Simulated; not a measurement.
# Lu3Zr, PBE: a self-consistent calculation at fixed positions

Program: an electronic-structure code (development build), plane waves with its own PAW datasets. The cell is a known structure type with other elements put in, at an estimated volume. It was generated, and needn't be a real material.

## Input

Lengths are in Å, energies in eV and positions fractional. Keys for the starting density, mixing and convergence are left out.

```yaml
crystal:
  lattice:
    - [4.485178, 0.0, 0.0]
    - [0.0, 4.485178, 0.0]
    - [0.0, 0.0, 4.375362]
  atoms:
    - { symbol: Lu, position: [0.0, 0.5, 0.5] }
    - { symbol: Lu, position: [0.5, 0.0, 0.5] }
    - { symbol: Lu, position: [0.5, 0.5, 0.0] }
    - { symbol: Zr, position: [0.0, 0.0, 0.0] }
kpoints:
  mp_grid: { grid: [4, 4, 4], shift: [0.0, 0.0, 0.0] }
magnetization:
  spin_polarized: false
scf:
  occupations: { method: gaussian, width: 0.2157 }
  lower_state_search: "off"
hamiltonian:
  pseudopotentials: { kind: paw }
  xc: pbe
basis:
  ecutwfc: 420
```

## Result

- Free energy: -48380.0015 eV per cell, -12095.0004 eV per atom (its zero depends on the PAW datasets)
- Energy extrapolated to zero smearing: -48379.9536 eV per cell
- Valence electrons: 87
- k-points at the start of the run: 18
- Spin: not polarised

Electrons near each atom are the smooth valence density's integral over a sphere (radii in Å: Lu 1.40, Zr 1.40). The spheres may overlap, only waves up to 11 Å⁻¹ are summed, and the values aren't ionic charges.

| Atom | Electrons |
|---|---|
| Lu 1 | 23.20 |
| Lu 2 | 23.20 |
| Lu 3 | 23.19 |
| Zr 4 | 10.28 |

Long-wave Fourier components of the smooth valence density, as its integral over the cell times exp(-iG·r), in electrons:

| h k l | d, Å | Re | Im |
|---|---|---|---|
| 0 1 0 | 4.485 | -12.1 | 0.00 |
| 1 0 0 | 4.485 | -12.1 | 0.00 |
| 0 0 1 | 4.375 | -12.1 | 0.00 |
| 1 1 0 | 3.171 | -11.4 | 0.00 |
| 1 -1 0 | 3.171 | -11.4 | 0.00 |
| 0 1 1 | 3.132 | -11.4 | 0.00 |
| 0 1 -1 | 3.132 | -11.4 | 0.00 |
| 1 0 1 | 3.132 | -11.4 | 0.00 |
| 1 0 -1 | 3.132 | -11.4 | 0.00 |
| 1 1 1 | 2.568 | 51.3 | 0.00 |
| 1 1 -1 | 2.568 | 51.3 | 0.00 |
| 1 -1 1 | 2.568 | 51.3 | 0.00 |
| 1 -1 -1 | 2.568 | 51.3 | 0.00 |
| 0 2 0 | 2.243 | 45.9 | 0.00 |

This state isn't known to be the ground state.
